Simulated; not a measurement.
# Pd3Cm, PBE: a self-consistent calculation at fixed positions

Program: an electronic-structure code (development build), plane waves with its own PAW datasets. The cell matches entry 1524326 of the Crystallography Open Database, at 1.043 times its volume per atom.

## Input

Lengths are in Å, energies in eV and positions fractional. Keys for the starting density, mixing and convergence are left out.

```yaml
crystal:
  lattice:
    - [4.205317, 0.0, 0.0]
    - [0.0, 4.205317, 0.0]
    - [0.0, 0.0, 4.205317]
  atoms:
    - { symbol: Pd, position: [0.0, 0.5, 0.5] }
    - { symbol: Pd, position: [0.5, 0.0, 0.5] }
    - { symbol: Pd, position: [0.5, 0.5, 0.0] }
    - { symbol: Cm, position: [0.0, 0.0, 0.0] }
kpoints:
  mp_grid: { grid: [4, 4, 4], shift: [0.5, 0.5, 0.5] }
magnetization:
  spin_polarized: false
scf:
  occupations: { method: fermi_dirac }
  lower_state_search: "off"
hamiltonian:
  pseudopotentials: { kind: paw }
  xc: pbe
basis:
  ecutwfc: 420
```

## Result

- Free energy: -37111.0859 eV per cell, -9277.7715 eV per atom (its zero depends on the PAW datasets)
- Energy extrapolated to zero smearing: -37110.6889 eV per cell
- Valence electrons: 72
- k-points at the start of the run: 4
- Spin: not polarised

Electrons near each atom are the smooth valence density's integral over a sphere (radii in Å: Pd 1.40, Cm 1.40). The spheres may overlap, only waves up to 11 Å⁻¹ are summed, and the values aren't ionic charges.

| Atom | Electrons |
|---|---|
| Pd 1 | 17.22 |
| Pd 2 | 17.22 |
| Pd 3 | 17.22 |
| Cm 4 | 15.55 |

Long-wave Fourier components of the smooth valence density, as its integral over the cell times exp(-iG·r), in electrons:

| h k l | d, Å | Re | Im |
|---|---|---|---|
| 0 0 1 | 4.205 | -1.66 | 0.00 |
| 0 1 0 | 4.205 | -1.66 | 0.00 |
| 1 0 0 | 4.205 | -1.66 | 0.00 |
| 0 1 1 | 2.974 | -2.06 | 0.00 |
| 0 1 -1 | 2.974 | -2.06 | 0.00 |
| 1 0 1 | 2.974 | -2.06 | 0.00 |
| 1 0 -1 | 2.974 | -2.06 | 0.00 |
| 1 1 0 | 2.974 | -2.06 | 0.00 |
| 1 -1 0 | 2.974 | -2.06 | 0.00 |
| 1 1 1 | 2.428 | 35.9 | 0.00 |
| 1 1 -1 | 2.428 | 35.9 | 0.00 |
| 1 -1 1 | 2.428 | 35.9 | 0.00 |
| 1 -1 -1 | 2.428 | 35.9 | 0.00 |
| 0 0 2 | 2.103 | 29.8 | 0.00 |

This state isn't known to be the ground state.
